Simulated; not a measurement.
# Ce2S2O5Co2, r2SCAN: a self-consistent calculation at fixed positions

Program: an electronic-structure code (development build), plane waves with its own PAW datasets. The cell is a known structure type with other elements put in, at an estimated volume. It was generated, and needn't be a real material.

## Input

Lengths are in Å, energies in eV and positions fractional. Keys for the starting density, mixing and convergence are left out.

```yaml
crystal:
  lattice:
    - [0.0, 3.83767962, 0.0]
    - [3.83767962, 0.0, 0.0]
    - [1.91883981, 1.91883981, -11.58655448]
  atoms:
    - { symbol: Ce, position: [0.1665, 0.1665, 0.667] }
    - { symbol: Ce, position: [0.8335, 0.8335, 0.333] }
    - { symbol: S, position: [0.7046, 0.7046, 0.5908] }
    - { symbol: S, position: [0.2954, 0.2954, 0.4092] }
    - { symbol: O, position: [0.0981, 0.5981, 0.8038] }
    - { symbol: O, position: [0.5981, 0.0981, 0.8038] }
    - { symbol: O, position: [0.9019, 0.4019, 0.1962] }
    - { symbol: O, position: [0.4019, 0.9019, 0.1962] }
    - { symbol: Co, position: [0.57884, 0.57884, 0.84232] }
    - { symbol: Co, position: [0.42116, 0.42116, 0.15768] }
    - { symbol: O, position: [0.5, 0.5, 0.0] }
kpoints:
  mp_grid: { grid: [5, 5, 2], shift: [0.0, 0.0, 0.5] }
magnetization:
  spin_polarized: false
scf:
  occupations: { method: fermi_dirac, width: 0.022 }
  lower_state_search: standard
hamiltonian:
  pseudopotentials: { kind: paw }
  xc: r2scan
basis:
  ecutwfc: 500
```

## Result

- Free energy: -28103.6892 eV per cell, -2554.8808 eV per atom (its zero depends on the PAW datasets)
- Energy extrapolated to zero smearing: -28103.6822 eV per cell
- Valence electrons: 100
- k-points at the start of the run: 15
- Spin: not polarised

Electrons near each atom are the smooth valence density's integral over a sphere (radii in Å: Ce 1.40, S 1.32, O 0.95, Co 1.39). The spheres may overlap, only waves up to 11 Å⁻¹ are summed, and the values aren't ionic charges.

| Atom | Electrons |
|---|---|
| Ce 1 | 9.22 |
| Ce 2 | 9.22 |
| S 3 | 5.45 |
| S 4 | 5.45 |
| O 5 | 5.64 |
| O 6 | 5.64 |
| O 7 | 5.64 |
| O 8 | 5.64 |
| Co 9 | 17.17 |
| Co 10 | 17.17 |
| O 11 | 5.52 |

Long-wave Fourier components of the smooth valence density, as its integral over the cell times exp(-iG·r), in electrons:

| h k l | d, Å | Re | Im |
|---|---|---|---|
| 0 0 1 | 11.587 | 11.4 | 0.00 |
| 0 0 2 | 5.793 | -28.9 | 0.00 |
| 0 0 3 | 3.862 | -25.4 | 0.00 |
| 0 1 0 | 3.786 | -24.8 | 0.00 |
| 0 1 1 | 3.786 | -24.8 | 0.00 |
| 1 0 0 | 3.786 | -24.8 | 0.00 |
| 1 0 1 | 3.786 | -24.8 | 0.00 |
| 0 1 2 | 3.437 | -13.1 | 0.00 |
| 0 1 -1 | 3.437 | -13.1 | 0.00 |
| 1 0 2 | 3.437 | -13.1 | 0.00 |
| 1 0 -1 | 3.437 | -13.1 | 0.00 |
| 0 1 3 | 2.956 | 14.2 | 0.00 |
| 0 1 -2 | 2.956 | 14.2 | 0.00 |
| 1 0 3 | 2.956 | 14.2 | 0.00 |

This state isn't known to be the ground state.
